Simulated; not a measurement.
# Ho2Ni2O4, PBE: a self-consistent calculation at fixed positions

Program: an electronic-structure code (development build), plane waves with its own PAW datasets. The cell is a known structure type with other elements put in, at an estimated volume. It was generated, and needn't be a real material.

## Input

Lengths are in Å, energies in eV and positions fractional. Keys for the starting density, mixing and convergence are left out.

```yaml
crystal:
  lattice:
    - [3.422865, 0.0, 0.0]
    - [1.711433, -7.819733, 0.0]
    - [0.0, 0.0, -3.742116]
  atoms:
    - { symbol: Ho, position: [0.331, 0.338, 0.75] }
    - { symbol: Ho, position: [0.669, 0.662, 0.25] }
    - { symbol: Ni, position: [0.061, 0.878, 0.75] }
    - { symbol: Ni, position: [0.939, 0.122, 0.25] }
    - { symbol: O, position: [0.945, 0.11, 0.75] }
    - { symbol: O, position: [0.055, 0.89, 0.25] }
    - { symbol: O, position: [0.181, 0.638, 0.75] }
    - { symbol: O, position: [0.819, 0.362, 0.25] }
kpoints:
  mp_grid: { grid: [5, 3, 5], shift: [0.0, 0.5, 0.5] }
magnetization:
  spin_polarized: false
scf:
  occupations: { method: methfessel_paxton, width: 0.1107 }
  lower_state_search: "off"
hamiltonian:
  pseudopotentials: { kind: paw }
  xc: pbe
basis:
  ecutwfc: 420
```

## Result

- Free energy: -36587.6890 eV per cell, -4573.4611 eV per atom (its zero depends on the PAW datasets)
- Energy extrapolated to zero smearing: -36587.6817 eV per cell
- Valence electrons: 102
- k-points at the start of the run: 24
- Spin: not polarised

Electrons near each atom are the smooth valence density's integral over a sphere (radii in Å: Ho 1.40, Ni 1.38, O 0.95). The spheres may overlap, only waves up to 11 Å⁻¹ are summed, and the values aren't ionic charges.

| Atom | Electrons |
|---|---|
| Ho 1 | 19.02 |
| Ho 2 | 19.02 |
| Ni 3 | 18.74 |
| Ni 4 | 18.74 |
| O 5 | 5.78 |
| O 6 | 5.78 |
| O 7 | 5.68 |
| O 8 | 5.68 |

Long-wave Fourier components of the smooth valence density, as its integral over the cell times exp(-iG·r), in electrons:

| h k l | d, Å | Re | Im |
|---|---|---|---|
| 0 1 0 | 7.820 | 5.81 | 0.00 |
| 0 2 0 | 3.910 | -12.8 | 0.00 |
| 0 1 1 | 3.376 | 3.88 | 0.00 |
| 0 1 -1 | 3.376 | -3.88 | 0.00 |
| 1 0 0 | 3.344 | 24.9 | 0.00 |
| 1 1 0 | 3.344 | 24.9 | 0.00 |
| 1 2 0 | 2.861 | 33.1 | 0.00 |
| 1 -1 0 | 2.861 | 33.1 | 0.00 |
| 0 2 1 | 2.703 | -32.0 | 0.00 |
| 0 2 -1 | 2.703 | 32.0 | 0.00 |
| 0 3 0 | 2.607 | 10.6 | 0.00 |
| 1 0 1 | 2.493 | 34.3 | 0.00 |
| 1 0 -1 | 2.493 | -34.3 | 0.00 |
| 1 1 1 | 2.493 | -34.3 | 0.00 |

This state isn't known to be the ground state.
